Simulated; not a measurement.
# Y2Ir4, PBE: a self-consistent calculation at fixed positions

Program: an electronic-structure code (development build), plane waves with its own PAW datasets. The cell is strained, with displaced atoms. It was generated, and needn't be a real material.

## Input

Lengths are in Å, energies in eV and positions fractional. Keys for the starting density, mixing and convergence are left out.

```yaml
crystal:
  lattice:
    - [0.006762, 3.659134, 3.662234]
    - [3.650446, 0.003428, 3.665567]
    - [3.642458, 3.65448, 0.011416]
  atoms:
    - { symbol: "Y", position: [0.005933, 0.985523, 0.044556] }
    - { symbol: "Y", position: [0.247424, 0.241594, 0.224161] }
    - { symbol: Ir, position: [0.545627, 0.702681, 0.626617] }
    - { symbol: Ir, position: [0.153012, 0.626803, 0.590241] }
    - { symbol: Ir, position: [0.676649, 0.628979, 0.110498] }
    - { symbol: Ir, position: [0.613788, 0.100987, 0.660576] }
kpoints:
  mp_grid: { grid: [4, 4, 4], shift: [0.5, 0.0, 0.5] }
magnetization:
  spin_polarized: false
scf:
  occupations: { method: fermi_dirac }
  lower_state_search: "off"
hamiltonian:
  pseudopotentials: { kind: paw }
  xc: pbe
basis:
  ecutwfc: 420
```

## Result

- Free energy: -55440.3772 eV per cell, -9240.0629 eV per atom (its zero depends on the PAW datasets)
- Energy extrapolated to zero smearing: -55440.3197 eV per cell
- Valence electrons: 90
- k-points at the start of the run: 32
- Spin: not polarised

Electrons near each atom are the smooth valence density's integral over a sphere (radii in Å: Y 1.40, Ir 1.40). The spheres may overlap, only waves up to 11 Å⁻¹ are summed, and the values aren't ionic charges.

| Atom | Electrons |
|---|---|
| Y 1 | 9.28 |
| Y 2 | 9.28 |
| Ir 3 | 16.57 |
| Ir 4 | 16.51 |
| Ir 5 | 16.47 |
| Ir 6 | 16.55 |

Long-wave Fourier components of the smooth valence density, as its integral over the cell times exp(-iG·r), in electrons:

| h k l | d, Å | Re | Im |
|---|---|---|---|
| 1 1 1 | 4.225 | -14.5 | -10.3 |
| 0 1 0 | 4.220 | -3.57 | 16.5 |
| 1 0 0 | 4.215 | -12.9 | 5.40 |
| 0 0 1 | 4.208 | -8.55 | 9.43 |
| 1 1 0 | 3.658 | -4.30 | 0.12 |
| 1 0 1 | 3.655 | 5.74 | -2.01 |
| 0 1 1 | 3.643 | -3.09 | -0.97 |
| 2 1 1 | 2.588 | 8.01 | -6.98 |
| 1 2 1 | 2.587 | 9.12 | 1.17 |
| 0 1 -1 | 2.583 | 7.69 | -6.84 |
| 1 -1 0 | 2.581 | 4.50 | 5.86 |
| 1 1 2 | 2.580 | 7.27 | 1.26 |
| 1 0 -1 | 2.576 | 8.34 | 13.6 |
| 2 2 1 | 2.209 | 17.7 | -11.1 |

This state isn't known to be the ground state.
